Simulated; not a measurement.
# Ni2Te2, r2SCAN +U: a self-consistent calculation at fixed positions

Program: an electronic-structure code (development build), plane waves with its own PAW datasets. The cell is a known structure type with other elements put in, at an estimated volume. It was generated, and needn't be a real material.

## Input

Lengths are in Å, energies in eV and positions fractional. Keys for the starting density, mixing and convergence are left out.

```yaml
crystal:
  lattice:
    - [5.74361203, 2.87180602, 2.87180602]
    - [2.87180602, 5.74361203, 2.87180602]
    - [2.87180602, 2.87180602, 5.74361203]
  atoms:
    - { symbol: Ni, position: [0.0, 0.0, 0.0], spin: 2.0 }
    - { symbol: Ni, position: [0.5, 0.5, 0.5], spin: -2.0 }
    - { symbol: Te, position: [0.25, 0.25, 0.25] }
    - { symbol: Te, position: [0.75, 0.75, 0.75] }
kpoints:
  mp_grid: { grid: [5, 5, 5], shift: [0.5, 0.5, 0.5] }
magnetization:
  spin_polarized: true
scf:
  occupations: { method: fermi_dirac }
hamiltonian:
  pseudopotentials: { kind: paw }
  xc: r2scan
  hubbard:
    projectors: all-electron-ortho-atomic
    sites: [{ species: Ni, l: d, u_eff: 3.95 }]
basis:
  ecutwfc: 500
```

## Result

- Free energy: -25677.8820 eV per cell, -6419.4705 eV per atom (its zero depends on the PAW datasets)
- Energy extrapolated to zero smearing: -25677.8723 eV per cell
- Valence electrons: 68
- k-points at the start of the run: 19
- Spin: collinear
- Total spin moment of the cell: about 0.0 μB

Electrons near each atom are the smooth valence density's integral over a sphere (radii in Å: Ni 1.38, Te 1.40). The spheres may overlap, only waves up to 11 Å⁻¹ are summed, and the values aren't ionic charges. The spin moments are the program's own, from other spheres that don't overlap.

| Atom | Electrons | Spin moment, μB |
|---|---|---|
| Ni 1 | 16.97 | 1.46 |
| Ni 2 | 16.97 | -1.46 |
| Te 3 | 14.10 | 0.00 |
| Te 4 | 14.10 | 0.00 |

Long-wave Fourier components of the smooth valence density, as the integral over the cell of the density times exp(-iG·r), in electrons:

| h k l | d, Å | Re | Im |
|---|---|---|---|
| 2 2 2 | 3.316 | 7.73 | 0.00 |
| 0 1 1 | 3.316 | 7.72 | 0.00 |
| 1 0 1 | 3.316 | 7.72 | 0.00 |
| 1 1 0 | 3.316 | 7.72 | 0.00 |
| 1 1 2 | 2.872 | 44.4 | 0.00 |
| 1 2 1 | 2.872 | 44.4 | 0.00 |
| 2 1 1 | 2.872 | 44.4 | 0.00 |
| 2 3 3 | 2.031 | 33.4 | 0.00 |
| 3 3 2 | 2.031 | 33.4 | 0.00 |
| 3 2 3 | 2.031 | 33.4 | 0.00 |
| 1 -1 0 | 2.031 | 33.4 | 0.00 |
| 0 1 -1 | 2.031 | 33.4 | 0.00 |
| 1 0 -1 | 2.031 | 33.4 | 0.00 |
| 3 3 4 | 1.732 | 8.82 | 0.00 |

This state isn't known to be the ground state.
